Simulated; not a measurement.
# O2LiCo, a composed functional: a self-consistent calculation at fixed positions

Program: an electronic-structure code (development build), plane waves with its own PAW datasets. The cell is a known structure type with other elements put in, at an estimated volume. It was generated, and needn't be a real material.

## Input

Lengths are in Å, energies in eV and positions fractional. Keys for the starting density, mixing and convergence are left out.

```yaml
crystal:
  lattice:
    - [2.889019, 0.0, 0.0]
    - [-1.44451, 2.501965, 0.0]
    - [0.0, -1.667973, 4.790504]
  atoms:
    - { symbol: O, position: [0.2416, 0.4832, 0.7248] }
    - { symbol: O, position: [0.7584, 0.5168, 0.2752] }
    - { symbol: Li, position: [0.0, 0.0, 0.0] }
    - { symbol: Co, position: [0.5, 0.0, 0.5], spin: 3.0 }
kpoints:
  mp_grid: { grid: [7, 7, 4], shift: [0, 0, 0] }
magnetization:
  spin_polarized: true
scf:
  occupations: { method: fermi_dirac }
hamiltonian:
  pseudopotentials: { kind: paw }
  xc:
    exchange: pbe
    correlation: pbe
    exx: { coeff: 0.365, omega: 0.251 }
basis:
  ecutwfc: 420
```

## Result

- Free energy: -6464.4221 eV per cell, -1616.1055 eV per atom (its zero depends on the PAW datasets)
- Energy extrapolated to zero smearing: -6464.4221 eV per cell
- Valence electrons: 32
- k-points at the start of the run: 60
- Spin: collinear
- Total spin moment of the cell: about 4.0 μB

Electrons near each atom are the smooth valence density's integral over a sphere (radii in Å: O 0.95, Li 1.40, Co 1.39). The spheres may overlap, only waves up to 11 Å⁻¹ are summed, and the values aren't ionic charges. The spin moments are the program's own, from other spheres that don't overlap.

| Atom | Electrons | Spin moment, μB |
|---|---|---|
| O 1 | 5.79 | 0.34 |
| O 2 | 5.79 | 0.34 |
| Li 3 | 3.33 | 0.01 |
| Co 4 | 17.07 | 3.18 |

Long-wave Fourier components of the smooth valence density, as its integral over the cell times exp(-iG·r), in electrons:

| h k l | d, Å | Re | Im |
|---|---|---|---|
| 0 0 1 | 4.790 | -13.9 | 0.00 |
| 1 0 0 | 2.465 | -8.97 | 0.00 |
| 1 -1 0 | 2.465 | -8.89 | 0.00 |
| 0 1 -1 | 2.465 | -8.89 | 0.00 |
| 0 0 2 | 2.395 | 5.26 | 0.00 |
| 1 0 -1 | 2.363 | 4.93 | 0.00 |
| 1 -1 1 | 2.363 | 4.92 | 0.00 |
| 0 1 0 | 2.363 | 4.92 | 0.00 |
| 1 0 1 | 2.053 | 17.5 | 0.00 |
| 0 1 -2 | 2.053 | 17.3 | 0.00 |
| 1 -1 -1 | 2.053 | 17.3 | 0.00 |
| 1 0 -2 | 1.887 | -6.07 | 0.00 |
| 1 -1 2 | 1.887 | -6.11 | 0.00 |
| 0 1 1 | 1.887 | -6.11 | 0.00 |

This state isn't known to be the ground state.
